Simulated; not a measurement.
# Li3Zn4P4, r2SCAN: a self-consistent calculation at fixed positions

Program: an electronic-structure code (development build), plane waves with its own PAW datasets. The cell is a crystal's, with a point defect. It was generated, and needn't be a real material.

## Input

Lengths are in Å, energies in eV and positions fractional. Keys for the starting density, mixing and convergence are left out.

```yaml
crystal:
  lattice:
    - [-3.00176, 2.963327, 5.877758]
    - [2.892482, -2.920266, 5.801589]
    - [2.835742, 2.830418, -0.016554]
  atoms:
    - { symbol: Li, position: [0.369877, 0.40643, 0.472362] }
    - { symbol: Li, position: [0.352199, 0.880388, 0.982048] }
    - { symbol: Li, position: [0.874951, 0.356729, 0.990471] }
    - { symbol: Zn, position: [0.097445, 0.125494, 0.447323] }
    - { symbol: Zn, position: [0.130785, 0.615396, 0.993425] }
    - { symbol: Zn, position: [0.621093, 0.145023, 0.053918] }
    - { symbol: Zn, position: [0.574734, 0.638938, 0.490316] }
    - { symbol: P, position: [0.000487, 0.031056, 0.020489] }
    - { symbol: P, position: [0.0009, 0.485937, 0.461832] }
    - { symbol: P, position: [0.467128, 0.005594, 0.588659] }
    - { symbol: P, position: [0.485337, 0.486557, 0.973027] }
kpoints:
  mp_grid: { grid: [3, 3, 5], shift: [0.5, 0.5, 0.0] }
magnetization:
  spin_polarized: false
scf:
  occupations: { method: fermi_dirac }
  lower_state_search: "off"
hamiltonian:
  pseudopotentials: { kind: paw }
  xc: r2scan
total_charge: 1
basis:
  ecutwfc: 500
```

## Result

- Free energy: -16963.3787 eV per cell, -1542.1253 eV per atom (its zero depends on the PAW datasets)
- Energy extrapolated to zero smearing: -16963.3236 eV per cell
- Valence electrons: 76
- k-points at the start of the run: 23
- Spin: not polarised

Electrons near each atom are the smooth valence density's integral over a sphere (radii in Å: Li 1.40, Zn 1.40, P 1.39). The spheres may overlap, only waves up to 11 Å⁻¹ are summed, and the values aren't ionic charges.

| Atom | Electrons |
|---|---|
| Li 1 | 3.12 |
| Li 2 | 3.09 |
| Li 3 | 3.07 |
| Zn 4 | 11.61 |
| Zn 5 | 11.14 |
| Zn 6 | 11.15 |
| Zn 7 | 11.16 |
| P 8 | 4.66 |
| P 9 | 4.37 |
| P 10 | 4.40 |
| P 11 | 4.67 |

Long-wave Fourier components of the smooth valence density, as its integral over the cell times exp(-iG·r), in electrons:

| h k l | d, Å | Re | Im |
|---|---|---|---|
| 1 0 0 | 6.840 | -2.66 | -5.23 |
| 0 1 0 | 6.722 | -2.70 | -4.13 |
| 1 1 0 | 5.839 | 5.91 | -3.17 |
| 1 -1 0 | 4.164 | -2.80 | 5.58 |
| 0 0 1 | 4.006 | 2.64 | -5.55 |
| 2 1 0 | 3.551 | -1.23 | -1.24 |
| 1 2 0 | 3.502 | 2.49 | -5.90 |
| 1 0 -1 | 3.466 | 1.22 | 3.34 |
| 1 0 1 | 3.448 | 3.25 | -0.28 |
| 0 1 -1 | 3.446 | 4.87 | 1.19 |
| 0 1 1 | 3.437 | -4.28 | -3.47 |
| 2 0 0 | 3.420 | 16.4 | -26.4 |
| 0 2 0 | 3.361 | 6.36 | -29.6 |
| 1 1 -1 | 3.316 | 5.53 | 30.1 |

This state isn't known to be the ground state.
